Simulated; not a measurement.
# Fe4Sc2, PBE: a self-consistent calculation at fixed positions

Program: an electronic-structure code (development build), plane waves with its own PAW datasets. The cell is a known structure type with other elements put in, then strained and with its atoms displaced. It was generated, and needn't be a real material.

## Input

Lengths are in Å, energies in eV and positions fractional. Keys for the starting density, mixing and convergence are left out.

```yaml
crystal:
  lattice:
    - [0.050613, 3.448249, 3.41885]
    - [3.484279, 0.001161, 3.468301]
    - [3.451295, 3.464717, 0.034145]
  atoms:
    - { symbol: Fe, position: [0.627594, 0.62835, 0.620252] }
    - { symbol: Fe, position: [0.130944, 0.619061, 0.626435] }
    - { symbol: Fe, position: [0.627779, 0.633262, 0.12328] }
    - { symbol: Fe, position: [0.630935, 0.117826, 0.62461] }
    - { symbol: Sc, position: [0.011871, 0.005968, 0.987916] }
    - { symbol: Sc, position: [0.249906, 0.258014, 0.244328] }
kpoints:
  mp_grid: { grid: [5, 5, 5], shift: [0.5, 0.0, 0.5] }
magnetization:
  spin_polarized: false
scf:
  occupations: { method: fermi_dirac }
  lower_state_search: "off"
hamiltonian:
  pseudopotentials: { kind: paw }
  xc: pbe
basis:
  ecutwfc: 420
```

## Result

- Free energy: -22194.5847 eV per cell, -3699.0975 eV per atom (its zero depends on the PAW datasets)
- Energy extrapolated to zero smearing: -22194.4029 eV per cell
- Valence electrons: 86
- k-points at the start of the run: 63
- Spin: not polarised

Electrons near each atom are the smooth valence density's integral over a sphere (radii in Å: Fe 1.40, Sc 1.40). The spheres may overlap, only waves up to 11 Å⁻¹ are summed, and the values aren't ionic charges.

| Atom | Electrons |
|---|---|
| Fe 1 | 16.08 |
| Fe 2 | 16.12 |
| Fe 3 | 16.10 |
| Fe 4 | 16.08 |
| Sc 5 | 9.77 |
| Sc 6 | 9.77 |

Long-wave Fourier components of the smooth valence density, as the integral over the cell of the density times exp(-iG·r), in electrons:

| h k l | d, Å | Re | Im |
|---|---|---|---|
| 1 1 1 | 4.007 | -11.1 | -10.5 |
| 0 1 0 | 4.005 | -10.4 | 11.2 |
| 0 0 1 | 3.954 | -10.6 | 11.2 |
| 1 0 0 | 3.929 | -10.4 | 10.4 |
| 1 0 1 | 3.456 | 0.40 | -0.27 |
| 0 1 1 | 3.442 | 0.38 | 0.36 |
| 1 1 0 | 3.426 | -1.45 | -0.40 |
| 1 2 1 | 2.458 | 10.3 | -1.82 |
| 1 1 2 | 2.445 | 10.3 | 0.52 |
| 0 1 -1 | 2.438 | 10.3 | -0.89 |
| 1 -1 0 | 2.432 | 10.3 | 2.03 |
| 2 1 1 | 2.427 | 10.2 | -0.96 |
| 1 0 -1 | 2.399 | 10.0 | -1.22 |
| 1 2 2 | 2.091 | 16.1 | -17.0 |

This state isn't known to be the ground state. Spin polarisation was switched off, and a magnetic state may lie much lower.
